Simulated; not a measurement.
# Au4In2Lu2, PBE: a self-consistent calculation at fixed positions

Program: an electronic-structure code (development build), plane waves with its own PAW datasets. The cell is strained, with displaced atoms. It was generated, and needn't be a real material.

## Input

Lengths are in Å, energies in eV and positions fractional. Keys for the starting density, mixing and convergence are left out.

```yaml
crystal:
  lattice:
    - [-3.458783, 6.918789, 3.446337]
    - [3.453424, -0.015005, 3.470988]
    - [3.449816, 3.460609, -0.011396]
  atoms:
    - { symbol: Au, position: [0.140483, 0.320256, 0.26409] }
    - { symbol: Au, position: [0.598596, 0.920503, 0.237908] }
    - { symbol: Au, position: [0.396411, 0.108215, 0.737392] }
    - { symbol: Au, position: [0.881241, 0.621079, 0.744304] }
    - { symbol: In, position: [0.00229, 0.991768, 0.008647] }
    - { symbol: In, position: [0.506622, 0.533762, 0.984552] }
    - { symbol: Lu, position: [0.25629, 0.763454, 0.463529] }
    - { symbol: Lu, position: [0.756589, 0.247186, 0.508059] }
kpoints:
  mp_grid: { grid: [3, 4, 5], shift: [0.0, 0.5, 0.0] }
magnetization:
  spin_polarized: false
scf:
  occupations: { method: fermi_dirac }
  lower_state_search: "off"
hamiltonian:
  pseudopotentials: { kind: paw }
  xc: pbe
basis:
  ecutwfc: 420
```

## Result

- Free energy: -93262.7390 eV per cell, -11657.8424 eV per atom (its zero depends on the PAW datasets)
- Energy extrapolated to zero smearing: -93262.6902 eV per cell
- Valence electrons: 152
- k-points at the start of the run: 30
- Spin: not polarised

Electrons near each atom are the smooth valence density's integral over a sphere (radii in Å: Au 1.40, In 1.40, Lu 1.40). The spheres may overlap, only waves up to 11 Å⁻¹ are summed, and the values aren't ionic charges.

| Atom | Electrons |
|---|---|
| Au 1 | 17.92 |
| Au 2 | 17.93 |
| Au 3 | 17.91 |
| Au 4 | 17.89 |
| In 5 | 11.44 |
| In 6 | 11.51 |
| Lu 7 | 22.94 |
| Lu 8 | 22.85 |

Long-wave Fourier components of the smooth valence density, as its integral over the cell times exp(-iG·r), in electrons:

| h k l | d, Å | Re | Im |
|---|---|---|---|
| 1 0 0 | 7.982 | -4.18 | -1.78 |
| 0 1 0 | 4.192 | 9.68 | -2.89 |
| 1 0 1 | 4.183 | -10.8 | 2.32 |
| 0 1 1 | 4.163 | -2.47 | -2.52 |
| 1 -1 0 | 4.010 | -25.4 | -1.15 |
| 0 0 1 | 4.004 | -22.2 | -3.05 |
| 2 0 0 | 3.991 | -13.9 | 2.65 |
| 1 1 1 | 3.987 | -21.4 | -2.38 |
| 1 1 0 | 3.470 | 1.49 | -5.65 |
| 2 0 1 | 3.464 | 2.90 | 1.24 |
| 1 -1 -1 | 3.453 | 3.58 | 2.12 |
| 2 -1 0 | 3.180 | 10.9 | -8.99 |
| 1 0 -1 | 3.179 | 7.26 | 1.00 |
| 2 1 1 | 3.170 | -1.82 | 1.49 |

This state isn't known to be the ground state.
